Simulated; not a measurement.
# In5CoHo, PBE: a self-consistent calculation at fixed positions

Program: an electronic-structure code (development build), plane waves with its own PAW datasets. The cell is strained, with displaced atoms. It was generated, and needn't be a real material.

## Input

Lengths are in Å, energies in eV and positions fractional. Keys for the starting density, mixing and convergence are left out.

```yaml
crystal:
  lattice:
    - [4.597251, -0.046457, 0.108306]
    - [-0.046457, 4.4316, 0.077128]
    - [0.176525, 0.125708, 7.507496]
  atoms:
    - { symbol: In, position: [0.995007, 0.493753, 0.310635] }
    - { symbol: In, position: [0.507577, 0.009301, 0.303928] }
    - { symbol: In, position: [0.006041, 0.4974, 0.698745] }
    - { symbol: In, position: [0.507711, 0.009474, 0.689002] }
    - { symbol: Co, position: [0.996479, 0.00535, 0.505278] }
    - { symbol: In, position: [0.499958, 0.491746, 0.00439] }
    - { symbol: Ho, position: [0.011048, 0.008601, 0.007142] }
kpoints:
  mp_grid: { grid: [4, 4, 3], shift: [0.5, 0.5, 0.5] }
magnetization:
  spin_polarized: false
scf:
  occupations: { method: fermi_dirac }
  lower_state_search: "off"
hamiltonian:
  pseudopotentials: { kind: paw }
  xc: pbe
basis:
  ecutwfc: 420
```

## Result

- Free energy: -44434.0488 eV per cell, -6347.7213 eV per atom (its zero depends on the PAW datasets)
- Energy extrapolated to zero smearing: -44433.6789 eV per cell
- Valence electrons: 103
- k-points at the start of the run: 24
- Spin: not polarised

Electrons near each atom are the smooth valence density's integral over a sphere (radii in Å: In 1.40, Co 1.39, Ho 1.40). The spheres may overlap, only waves up to 11 Å⁻¹ are summed, and the values aren't ionic charges.

| Atom | Electrons |
|---|---|
| In 1 | 11.59 |
| In 2 | 11.55 |
| In 3 | 11.58 |
| In 4 | 11.55 |
| Co 5 | 16.71 |
| In 6 | 11.54 |
| Ho 7 | 19.03 |

Long-wave Fourier components of the smooth valence density, as its integral over the cell times exp(-iG·r), in electrons:

| h k l | d, Å | Re | Im |
|---|---|---|---|
| 0 0 1 | 7.498 | -1.50 | -0.60 |
| 1 0 0 | 4.593 | 21.8 | 0.04 |
| 0 1 0 | 4.429 | 21.6 | -3.62 |
| 1 0 1 | 4.002 | -6.98 | -1.40 |
| 0 1 1 | 3.873 | -7.96 | -0.62 |
| 1 0 -1 | 3.836 | -7.96 | -2.06 |
| 0 1 -1 | 3.756 | -7.43 | 0.03 |
| 0 0 2 | 3.749 | 11.3 | -2.61 |
| 1 -1 0 | 3.223 | 3.15 | 0.44 |
| 1 1 0 | 3.154 | 3.23 | -0.17 |
| 1 0 2 | 2.974 | 17.9 | -1.59 |
| 1 -1 1 | 2.970 | 18.4 | -1.81 |
| 1 1 1 | 2.969 | 17.9 | -1.98 |
| 1 -1 -1 | 2.953 | 19.0 | -0.98 |

This state isn't known to be the ground state.
